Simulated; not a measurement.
# Cd6Tm2, PBE: a self-consistent calculation at fixed positions

Program: an electronic-structure code (development build), plane waves with its own PAW datasets. The cell is strained, with displaced atoms. It was generated, and needn't be a real material.

## Input

Lengths are in Å, energies in eV and positions fractional. Keys for the starting density, mixing and convergence are left out.

```yaml
crystal:
  lattice:
    - [3.719278, 5.463134, 0.092068]
    - [3.58698, -5.374624, -0.24855]
    - [0.105636, -0.153835, -4.698817]
  atoms:
    - { symbol: Cd, position: [0.837192, 0.201704, 0.742242] }
    - { symbol: Cd, position: [0.175795, 0.816467, 0.340617] }
    - { symbol: Cd, position: [0.321878, 0.133775, 0.801926] }
    - { symbol: Cd, position: [0.727925, 0.890436, 0.207839] }
    - { symbol: Cd, position: [0.139065, 0.319541, 0.178499] }
    - { symbol: Cd, position: [0.900794, 0.732572, 0.767961] }
    - { symbol: Tm, position: [0.348354, 0.629191, 0.737541], spin: 2.0 }
    - { symbol: Tm, position: [0.634262, 0.389544, 0.24697], spin: 2.0 }
kpoints:
  mp_grid: { grid: [3, 3, 4], shift: [0.0, 0.0, 0.5] }
magnetization:
  spin_polarized: true
scf:
  occupations: { method: fermi_dirac }
hamiltonian:
  pseudopotentials: { kind: paw }
  xc: pbe
basis:
  ecutwfc: 420
```

## Result

- Free energy: -75350.5174 eV per cell, -9418.8147 eV per atom (its zero depends on the PAW datasets)
- Energy extrapolated to zero smearing: -75350.2533 eV per cell
- Valence electrons: 166
- k-points at the start of the run: 18
- Spin: collinear
- Total spin moment of the cell: about 2.6 μB

Electrons near each atom are the smooth valence density's integral over a sphere (radii in Å: Cd 1.40, Tm 1.40). The spheres may overlap, only waves up to 11 Å⁻¹ are summed, and the values aren't ionic charges. The spin moments are the program's own, from other spheres that don't overlap.

| Atom | Electrons | Spin moment, μB |
|---|---|---|
| Cd 1 | 18.80 | 0.00 |
| Cd 2 | 18.91 | 0.00 |
| Cd 3 | 18.85 | 0.00 |
| Cd 4 | 18.81 | 0.00 |
| Cd 5 | 18.90 | 0.00 |
| Cd 6 | 18.87 | 0.00 |
| Tm 7 | 20.94 | 1.30 |
| Tm 8 | 20.85 | 1.31 |

Long-wave Fourier components of the smooth valence density, as its integral over the cell times exp(-iG·r), in electrons:

| h k l | d, Å | Re | Im |
|---|---|---|---|
| 1 0 0 | 6.126 | 7.64 | -3.79 |
| 0 1 0 | 5.978 | -1.02 | 0.66 |
| 1 -1 0 | 5.409 | 5.93 | -1.37 |
| 0 0 1 | 4.688 | 7.93 | 3.84 |
| 0 1 1 | 3.827 | -4.57 | -10.4 |
| 1 0 1 | 3.725 | 10.5 | 6.49 |
| 1 0 -1 | 3.721 | -11.6 | 0.64 |
| 1 -1 -1 | 3.662 | 17.9 | 13.8 |
| 1 1 0 | 3.650 | 13.8 | 10.4 |
| 0 1 -1 | 3.565 | 5.34 | -16.3 |
| 1 -1 1 | 3.434 | 8.73 | 1.02 |
| 2 -1 0 | 3.268 | -1.52 | 9.54 |
| 1 -2 0 | 3.200 | -3.09 | -3.41 |
| 2 0 0 | 3.063 | -41.1 | 6.91 |

This state isn't known to be the ground state. An open f shell has many self-consistent states, and a run often ends in a higher one.
